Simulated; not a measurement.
# Se2HTl, PBE: a self-consistent calculation at fixed positions

Program: an electronic-structure code (development build), plane waves with its own PAW datasets. The cell is a known structure type with other elements put in, then strained and with its atoms displaced. It was generated, and needn't be a real material.

## Input

Lengths are in Å, energies in eV and positions fractional. Keys for the starting density, mixing and convergence are left out.

```yaml
crystal:
  lattice:
    - [2.009502, 3.328977, -0.062836]
    - [-1.963224, 3.302258, -0.065596]
    - [-0.010581, -2.340573, 6.795871]
  atoms:
    - { symbol: Se, position: [0.235815, 0.259274, 0.728365] }
    - { symbol: Se, position: [0.792482, 0.725273, 0.293697] }
    - { symbol: H, position: [0.522519, 0.481553, 0.49209] }
    - { symbol: Tl, position: [0.989502, 0.028855, 0.015232] }
kpoints:
  mp_grid: { grid: [5, 5, 3], shift: [0.0, 0.5, 0.0] }
magnetization:
  spin_polarized: false
scf:
  occupations: { method: fermi_dirac }
  lower_state_search: "off"
hamiltonian:
  pseudopotentials: { kind: paw }
  xc: pbe
basis:
  ecutwfc: 420
```

## Result

- Free energy: -22396.0173 eV per cell, -5599.0043 eV per atom (its zero depends on the PAW datasets)
- Energy extrapolated to zero smearing: -22395.9704 eV per cell
- Valence electrons: 46
- k-points at the start of the run: 38
- Spin: not polarised

Electrons near each atom are the smooth valence density's integral over a sphere (radii in Å: Se 1.40, H 0.66, Tl 1.40). The spheres may overlap, only waves up to 11 Å⁻¹ are summed, and the values aren't ionic charges.

| Atom | Electrons |
|---|---|
| Se 1 | 14.71 |
| Se 2 | 14.74 |
| H 3 | 0.40 |
| Tl 4 | 11.18 |

Long-wave Fourier components of the smooth valence density, as its integral over the cell times exp(-iG·r), in electrons:

| h k l | d, Å | Re | Im |
|---|---|---|---|
| 0 0 1 | 6.749 | 4.28 | -0.69 |
| 0 0 2 | 3.375 | -13.0 | 1.56 |
| 1 0 0 | 3.370 | 11.1 | 0.22 |
| 0 1 0 | 3.329 | 4.40 | -1.55 |
| 1 1 -1 | 3.290 | 9.98 | -0.01 |
| 1 0 -1 | 3.265 | -14.8 | 1.54 |
| 0 1 -1 | 3.233 | -13.4 | -3.14 |
| 1 1 0 | 3.114 | -14.4 | 0.05 |
| 1 1 -2 | 2.823 | 26.4 | 2.34 |
| 1 0 1 | 2.814 | 25.9 | -3.26 |
| 0 1 1 | 2.788 | 27.1 | -2.07 |
| 1 0 -2 | 2.640 | 9.76 | 1.84 |
| 0 1 -2 | 2.626 | 14.9 | 1.86 |
| 1 1 1 | 2.517 | 10.1 | -1.74 |

This state isn't known to be the ground state.
